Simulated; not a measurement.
# NiCl2, r2SCAN: a self-consistent calculation at fixed positions

Program: an electronic-structure code (development build), plane waves with its own PAW datasets. The cell is strained, with displaced atoms. It was generated, and needn't be a real material.

## Input

Lengths are in Å, energies in eV and positions fractional. Keys for the starting density, mixing and convergence are left out.

```yaml
crystal:
  lattice:
    - [3.618849, 0.058162, 0.027418]
    - [-1.759054, 3.028112, 0.114427]
    - [0.011137, -1.796818, 6.015347]
  atoms:
    - { symbol: Ni, position: [0.022219, 0.037359, 0.010576] }
    - { symbol: Cl, position: [0.236843, 0.480895, 0.745147] }
    - { symbol: Cl, position: [0.734936, 0.505708, 0.273177] }
kpoints:
  mp_grid: { grid: [6, 6, 3], shift: [0.5, 0.0, 0.5] }
magnetization:
  spin_polarized: false
scf:
  occupations: { method: cold, width: 0.0222 }
  lower_state_search: "off"
hamiltonian:
  pseudopotentials: { kind: paw }
  xc: r2scan
basis:
  ecutwfc: 500
```

## Result

- Free energy: -8013.2010 eV per cell, -2671.0670 eV per atom (its zero depends on the PAW datasets)
- Energy extrapolated to zero smearing: -8013.2009 eV per cell
- Valence electrons: 32
- k-points at the start of the run: 54
- Spin: not polarised

Electrons near each atom are the smooth valence density's integral over a sphere (radii in Å: Ni 1.38, Cl 1.28). The spheres may overlap, only waves up to 11 Å⁻¹ are summed, and the values aren't ionic charges.

| Atom | Electrons |
|---|---|
| Ni 1 | 16.94 |
| Cl 2 | 6.11 |
| Cl 3 | 6.10 |

Long-wave Fourier components of the smooth valence density, as its integral over the cell times exp(-iG·r), in electrons:

| h k l | d, Å | Re | Im |
|---|---|---|---|
| 0 0 1 | 6.085 | 15.4 | -1.03 |
| 1 0 0 | 3.137 | 13.6 | -1.91 |
| 0 0 2 | 3.042 | 6.51 | -0.99 |
| 1 -1 0 | 3.041 | 14.1 | 1.32 |
| 0 1 -1 | 2.968 | 13.3 | -2.25 |
| 0 1 0 | 2.965 | 6.27 | -3.44 |
| 1 0 -1 | 2.934 | 6.73 | -1.97 |
| 1 -1 1 | 2.883 | 6.74 | 0.46 |
| 1 0 1 | 2.662 | 18.1 | -2.44 |
| 1 -1 -1 | 2.582 | 17.6 | 2.57 |
| 0 1 -2 | 2.445 | 16.8 | -0.50 |
| 0 1 1 | 2.439 | 12.3 | -3.62 |
| 1 0 -2 | 2.327 | 12.4 | 0.04 |
| 1 -1 2 | 2.315 | 12.0 | -0.47 |

This state isn't known to be the ground state.
